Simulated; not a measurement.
# Pr4Pd4Te4, a composed functional: a self-consistent calculation at fixed positions

Program: an electronic-structure code (development build), plane waves with its own PAW datasets. The cell is a known structure type with other elements put in, then strained and with its atoms displaced. It was generated, and needn't be a real material.

## Input

Lengths are in Å, energies in eV and positions fractional. Keys for the starting density, mixing and convergence are left out.

```yaml
crystal:
  lattice:
    - [7.553755, 0.043064, -0.166812]
    - [0.022959, 4.063219, 0.234432]
    - [-0.218811, 0.576804, 9.806031]
  atoms:
    - { symbol: Pr, position: [0.213797, 0.287915, 0.341128] }
    - { symbol: Pr, position: [0.281186, 0.869192, 0.836955] }
    - { symbol: Pr, position: [0.748062, 0.305325, 0.170064] }
    - { symbol: Pr, position: [0.802484, 0.771067, 0.677691] }
    - { symbol: Pd, position: [0.085033, 0.230363, 0.064139] }
    - { symbol: Pd, position: [0.439734, 0.73734, 0.538466] }
    - { symbol: Pd, position: [0.619793, 0.273617, 0.469213] }
    - { symbol: Pd, position: [0.87937, 0.752378, 0.985507] }
    - { symbol: Te, position: [0.051271, 0.227371, 0.648169] }
    - { symbol: Te, position: [0.392165, 0.699904, 0.157918] }
    - { symbol: Te, position: [0.635288, 0.302531, 0.856581] }
    - { symbol: Te, position: [0.889927, 0.723434, 0.358156] }
kpoints:
  mp_grid: { grid: [3, 5, 2], shift: [0.0, 0.0, 0.0] }
magnetization:
  spin_polarized: false
scf:
  occupations: { method: fermi_dirac }
  lower_state_search: "off"
hamiltonian:
  pseudopotentials: { kind: paw }
  xc: { exchange: { b88: 0.56, rpbe: 0.44 }, correlation: pbe }
basis:
  ecutwfc: 420
```

## Result

- Free energy: -83746.6901 eV per cell, -6978.8908 eV per atom (its zero depends on the PAW datasets)
- Energy extrapolated to zero smearing: -83745.7675 eV per cell
- Valence electrons: 188
- k-points at the start of the run: 16
- Spin: not polarised

Electrons near each atom are the smooth valence density's integral over a sphere (radii in Å: Pr 1.40, Pd 1.40, Te 1.40). The spheres may overlap, only waves up to 11 Å⁻¹ are summed, and the values aren't ionic charges.

| Atom | Electrons |
|---|---|
| Pr 1 | 10.53 |
| Pr 2 | 10.45 |
| Pr 3 | 10.62 |
| Pr 4 | 10.69 |
| Pd 5 | 17.27 |
| Pd 6 | 17.25 |
| Pd 7 | 17.30 |
| Pd 8 | 17.34 |
| Te 9 | 14.43 |
| Te 10 | 14.26 |
| Te 11 | 14.26 |
| Te 12 | 14.31 |

Long-wave Fourier components of the smooth valence density, as its integral over the cell times exp(-iG·r), in electrons:

| h k l | d, Å | Re | Im |
|---|---|---|---|
| 0 0 1 | 9.749 | -1.30 | -4.39 |
| 1 0 0 | 7.548 | 6.66 | 14.6 |
| 1 0 -1 | 6.104 | 26.0 | 0.24 |
| 1 0 1 | 5.841 | 15.4 | -3.98 |
| 0 0 2 | 4.875 | 19.9 | -7.19 |
| 1 0 -2 | 4.182 | 8.61 | 14.7 |
| 0 1 0 | 4.042 | -7.11 | -1.27 |
| 1 0 2 | 4.013 | -16.7 | -0.22 |
| 0 1 1 | 3.898 | 1.60 | 11.8 |
| 2 0 0 | 3.774 | 3.56 | 5.52 |
| 0 1 -1 | 3.589 | 3.00 | -10.5 |
| 1 1 0 | 3.586 | 8.39 | -16.2 |
| 2 0 -1 | 3.574 | -22.0 | 0.98 |
| 1 -1 0 | 3.541 | 7.47 | -0.56 |

This state isn't known to be the ground state.
